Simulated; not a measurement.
# TlCs2Au6Fe, r2SCAN: a self-consistent calculation at fixed positions

Program: an electronic-structure code (development build), plane waves with its own PAW datasets. The cell is a known structure type with other elements put in, at an estimated volume. It was generated, and needn't be a real material.

## Input

Lengths are in Å, energies in eV and positions fractional. Keys for the starting density, mixing and convergence are left out.

```yaml
crystal:
  lattice:
    - [0.0, 5.043178, 5.043178]
    - [5.043178, 0.0, 5.043178]
    - [5.043178, 5.043178, 0.0]
  atoms:
    - { symbol: Tl, position: [0.5, 0.5, 0.5] }
    - { symbol: Cs, position: [0.25, 0.25, 0.25] }
    - { symbol: Cs, position: [0.75, 0.75, 0.75] }
    - { symbol: Au, position: [0.782, 0.218, 0.218] }
    - { symbol: Au, position: [0.218, 0.782, 0.218] }
    - { symbol: Au, position: [0.218, 0.782, 0.782] }
    - { symbol: Au, position: [0.782, 0.218, 0.782] }
    - { symbol: Au, position: [0.218, 0.218, 0.782] }
    - { symbol: Au, position: [0.782, 0.782, 0.218] }
    - { symbol: Fe, position: [0.0, 0.0, 0.0] }
kpoints:
  mp_grid: { grid: [3, 3, 3], shift: [0.0, 0.0, 0.0] }
magnetization:
  spin_polarized: false
scf:
  occupations: { method: fermi_dirac, width: 0.0998 }
  lower_state_search: "off"
hamiltonian:
  pseudopotentials: { kind: paw }
  xc: r2scan
basis:
  ecutwfc: 500
```

## Result

- Free energy: -106291.9566 eV per cell, -10629.1957 eV per atom (its zero depends on the PAW datasets)
- Energy extrapolated to zero smearing: -106291.7972 eV per cell
- Valence electrons: 161
- k-points at the start of the run: 4
- Spin: not polarised

Electrons near each atom are the smooth valence density's integral over a sphere (radii in Å: Tl 1.40, Cs 1.40, Au 1.40, Fe 1.40). The spheres may overlap, only waves up to 11 Å⁻¹ are summed, and the values aren't ionic charges.

| Atom | Electrons |
|---|---|
| Tl 1 | 11.34 |
| Cs 2 | 6.71 |
| Cs 3 | 6.71 |
| Au 4 | 17.99 |
| Au 5 | 17.99 |
| Au 6 | 17.99 |
| Au 7 | 17.99 |
| Au 8 | 17.99 |
| Au 9 | 17.99 |
| Fe 10 | 17.66 |

Long-wave Fourier components of the smooth valence density, as its integral over the cell times exp(-iG·r), in electrons:

| h k l | d, Å | Re | Im |
|---|---|---|---|
| 0 0 1 | 5.823 | 23.7 | 0.00 |
| 0 1 0 | 5.823 | 23.7 | 0.00 |
| 1 0 0 | 5.823 | 23.7 | 0.00 |
| 1 1 1 | 5.823 | 23.7 | 0.00 |
| 0 1 1 | 5.043 | 46.6 | 0.00 |
| 1 0 1 | 5.043 | 46.6 | 0.00 |
| 1 1 0 | 5.043 | 46.6 | 0.00 |
| 0 1 -1 | 3.566 | 5.96 | 0.00 |
| 1 0 -1 | 3.566 | 5.96 | 0.00 |
| 1 1 2 | 3.566 | 5.96 | 0.00 |
| 1 2 1 | 3.566 | 5.96 | 0.00 |
| 1 -1 0 | 3.566 | 5.96 | 0.00 |
| 2 1 1 | 3.566 | 5.96 | 0.00 |
| 0 1 2 | 3.041 | 0.52 | 0.00 |

This state isn't known to be the ground state.
